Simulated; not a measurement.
# Be2F2, r2SCAN: a self-consistent calculation at fixed positions

Program: an electronic-structure code (development build), plane waves with its own PAW datasets. The cell is a known structure type with other elements put in, at an estimated volume. It was generated, and needn't be a real material.

## Input

Lengths are in Å, energies in eV and positions fractional. Keys for the starting density, mixing and convergence are left out.

```yaml
crystal:
  lattice:
    - [2.811862, 0.0, 0.0]
    - [-1.405931, 2.435148, 0.0]
    - [0.0, 0.0, 4.564846]
  atoms:
    - { symbol: Be, position: [0.33333, 0.66667, 0.0] }
    - { symbol: Be, position: [0.66666, 0.33333, 0.5] }
    - { symbol: F, position: [0.33333, 0.66667, 0.378] }
    - { symbol: F, position: [0.66666, 0.33333, 0.878] }
kpoints:
  mp_grid: { grid: [7, 7, 4], shift: [0.0, 0.0, 0.0] }
magnetization:
  spin_polarized: false
scf:
  occupations: { method: fermi_dirac, width: 0.0263 }
  lower_state_search: "off"
hamiltonian:
  pseudopotentials: { kind: paw }
  xc: r2scan
basis:
  ecutwfc: 500
```

## Result

- Free energy: -1802.6611 eV per cell, -450.6653 eV per atom (its zero depends on the PAW datasets)
- Energy extrapolated to zero smearing: -1802.6589 eV per cell
- Valence electrons: 18
- k-points at the start of the run: 24
- Spin: not polarised

Electrons near each atom are the smooth valence density's integral over a sphere (radii in Å: Be 1.31, F 0.96). The spheres may overlap, only waves up to 11 Å⁻¹ are summed, and the values aren't ionic charges.

| Atom | Electrons |
|---|---|
| Be 1 | 3.38 |
| Be 2 | 3.38 |
| F 3 | 6.87 |
| F 4 | 6.87 |

Long-wave Fourier components of the smooth valence density, as its integral over the cell times exp(-iG·r), in electrons:

| h k l | d, Å | Re | Im |
|---|---|---|---|
| 0 1 0 | 2.435 | -4.83 | 0.00 |
| 1 0 0 | 2.435 | -4.83 | 0.00 |
| 1 -1 0 | 2.435 | -4.83 | 0.00 |
| 0 0 2 | 2.282 | 0.64 | 8.88 |
| 0 1 1 | 2.148 | 5.14 | -5.18 |
| 0 1 -1 | 2.148 | -5.14 | -5.18 |
| 1 0 1 | 2.148 | -5.14 | 5.18 |
| 1 0 -1 | 2.148 | 5.14 | 5.18 |
| 1 -1 1 | 2.148 | 5.14 | -5.18 |
| 1 -1 -1 | 2.148 | -5.14 | -5.18 |
| 0 1 2 | 1.665 | -0.09 | -3.21 |
| 0 1 -2 | 1.665 | -0.09 | 3.21 |
| 1 0 2 | 1.665 | -0.09 | -3.21 |
| 1 0 -2 | 1.665 | -0.09 | 3.21 |

This state isn't known to be the ground state.
